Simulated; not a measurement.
# Si4Th2Mn4, a composed functional: a self-consistent calculation at fixed positions

Program: an electronic-structure code (development build), plane waves with its own PAW datasets. The cell is strained, with displaced atoms. It was generated, and needn't be a real material.

## Input

Lengths are in Å, energies in eV and positions fractional. Keys for the starting density, mixing and convergence are left out.

```yaml
crystal:
  lattice:
    - [0.00944, 7.957817, -0.013975]
    - [4.069348, 0.00472, -0.020974]
    - [2.064433, 2.000942, -5.23521]
  atoms:
    - { symbol: Si, position: [0.186815, 0.358374, 0.255975] }
    - { symbol: Si, position: [0.692915, 0.370361, 0.238534] }
    - { symbol: Si, position: [0.31088, 0.621158, 0.756545] }
    - { symbol: Si, position: [0.810556, 0.623612, 0.753894] }
    - { symbol: Th, position: [0.995862, 0.000143, 0.995348] }
    - { symbol: Th, position: [0.498863, 0.998171, 0.002482] }
    - { symbol: Mn, position: [0.381707, 0.240376, 0.494544] }
    - { symbol: Mn, position: [0.878874, 0.242259, 0.490351] }
    - { symbol: Mn, position: [0.120459, 0.742922, 0.501118] }
    - { symbol: Mn, position: [0.629131, 0.75341, 0.494242] }
kpoints:
  mp_grid: { grid: [3, 5, 4], shift: [0.0, 0.0, 0.0] }
magnetization:
  spin_polarized: false
scf:
  occupations: { method: fermi_dirac, width: 0.0892 }
  lower_state_search: "off"
hamiltonian:
  pseudopotentials: { kind: paw }
  xc: { exchange: { b88: 0.19, pbe: 0.81 }, correlation: pbesol }
basis:
  ecutwfc: 420
```

## Result

- Free energy: -44699.3104 eV per cell, -4469.9310 eV per atom (its zero depends on the PAW datasets)
- Energy extrapolated to zero smearing: -44699.1058 eV per cell
- Valence electrons: 100
- k-points at the start of the run: 31
- Spin: not polarised

Electrons near each atom are the smooth valence density's integral over a sphere (radii in Å: Si 1.40, Th 1.40, Mn 1.40). The spheres may overlap, only waves up to 11 Å⁻¹ are summed, and the values aren't ionic charges.

| Atom | Electrons |
|---|---|
| Si 1 | 3.78 |
| Si 2 | 3.79 |
| Si 3 | 3.68 |
| Si 4 | 3.77 |
| Th 5 | 8.56 |
| Th 6 | 8.56 |
| Mn 7 | 14.75 |
| Mn 8 | 14.79 |
| Mn 9 | 14.78 |
| Mn 10 | 14.75 |

Long-wave Fourier components of the smooth valence density, as its integral over the cell times exp(-iG·r), in electrons:

| h k l | d, Å | Re | Im |
|---|---|---|---|
| 1 0 0 | 7.428 | 0.48 | 0.96 |
| 1 0 1 | 5.249 | 0.21 | 0.14 |
| 0 0 1 | 5.221 | -36.5 | -1.53 |
| 0 1 1 | 3.805 | 4.11 | -0.17 |
| 0 1 0 | 3.778 | 7.31 | -0.14 |
| 2 0 1 | 3.722 | 5.18 | 0.52 |
| 2 0 0 | 3.714 | 7.52 | 0.38 |
| 1 0 -1 | 3.693 | -0.99 | -0.64 |
| 1 1 1 | 3.579 | 0.39 | -0.62 |
| 1 -1 0 | 3.562 | -0.27 | 0.02 |
| 1 -1 -1 | 3.221 | -0.26 | 0.12 |
| 1 1 0 | 3.202 | -0.96 | 0.87 |
| 2 1 1 | 2.848 | -29.8 | -0.88 |
| 2 -1 0 | 2.842 | -29.7 | 2.64 |

This state isn't known to be the ground state.
